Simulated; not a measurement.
# C4Ag4Rb4, r2SCAN: a self-consistent calculation at fixed positions

Program: an electronic-structure code (development build), plane waves with its own PAW datasets. The cell is a known structure type with other elements put in, then strained and with its atoms displaced. It was generated, and needn't be a real material.

## Input

Lengths are in Å, energies in eV and positions fractional. Keys for the starting density, mixing and convergence are left out.

```yaml
crystal:
  lattice:
    - [-0.11393, -0.027024, 5.891493]
    - [5.100864, -4.907219, 2.87008]
    - [5.187703, 4.880128, -3.068473]
  atoms:
    - { symbol: C, position: [0.259503, 0.781251, 0.77602] }
    - { symbol: C, position: [0.983015, 0.801815, 0.21594] }
    - { symbol: C, position: [0.19456, 0.230629, 0.225642] }
    - { symbol: C, position: [0.499994, 0.221788, 0.755688] }
    - { symbol: Ag, position: [0.09778, 0.501184, 0.213165] }
    - { symbol: Ag, position: [0.417582, 0.194468, 0.509988] }
    - { symbol: Ag, position: [0.378334, 0.504809, 0.78995] }
    - { symbol: Ag, position: [0.081138, 0.789733, 0.500845] }
    - { symbol: Rb, position: [0.759958, 0.183809, 0.165832] }
    - { symbol: Rb, position: [0.103709, 0.175602, 0.826671] }
    - { symbol: Rb, position: [0.751827, 0.831709, 0.829717] }
    - { symbol: Rb, position: [0.423499, 0.814858, 0.190019] }
kpoints:
  mp_grid: { grid: [4, 3, 3], shift: [0.0, 0.0, 0.0] }
magnetization:
  spin_polarized: false
scf:
  occupations: { method: fermi_dirac }
  lower_state_search: "off"
hamiltonian:
  pseudopotentials: { kind: paw }
  xc: r2scan
basis:
  ecutwfc: 500
```

## Result

- Free energy: -44516.7954 eV per cell, -3709.7329 eV per atom (its zero depends on the PAW datasets)
- Energy extrapolated to zero smearing: -44516.6684 eV per cell
- Valence electrons: 128
- k-points at the start of the run: 19
- Spin: not polarised

Electrons near each atom are the smooth valence density's integral over a sphere (radii in Å: C 1.06, Ag 1.40, Rb 1.40). The spheres may overlap, only waves up to 11 Å⁻¹ are summed, and the values aren't ionic charges.

| Atom | Electrons |
|---|---|
| C 1 | 3.64 |
| C 2 | 3.51 |
| C 3 | 3.62 |
| C 4 | 3.83 |
| Ag 5 | 18.36 |
| Ag 6 | 18.64 |
| Ag 7 | 18.40 |
| Ag 8 | 18.43 |
| Rb 9 | 7.56 |
| Rb 10 | 7.52 |
| Rb 11 | 7.54 |
| Rb 12 | 7.52 |

Long-wave Fourier components of the smooth valence density, as its integral over the cell times exp(-iG·r), in electrons:

| h k l | d, Å | Re | Im |
|---|---|---|---|
| 0 1 0 | 7.099 | -8.43 | 0.89 |
| 0 0 1 | 7.059 | -10.7 | 0.93 |
| 1 0 -1 | 5.197 | -2.19 | 37.3 |
| 0 1 1 | 5.141 | -10.8 | 0.42 |
| 1 1 -1 | 5.063 | 5.46 | -36.6 |
| 1 1 0 | 5.027 | -2.15 | 39.4 |
| 1 0 0 | 5.020 | 2.50 | -36.7 |
| 0 1 -1 | 4.880 | -12.7 | -1.48 |
| 1 0 -2 | 3.663 | -2.36 | 9.44 |
| 1 -1 -1 | 3.658 | 0.61 | 6.30 |
| 1 1 -2 | 3.567 | -0.98 | 0.77 |
| 1 2 0 | 3.554 | -2.94 | 5.55 |
| 0 2 0 | 3.550 | -17.3 | -1.96 |
| 1 -1 0 | 3.548 | -1.75 | -4.17 |

This state isn't known to be the ground state.
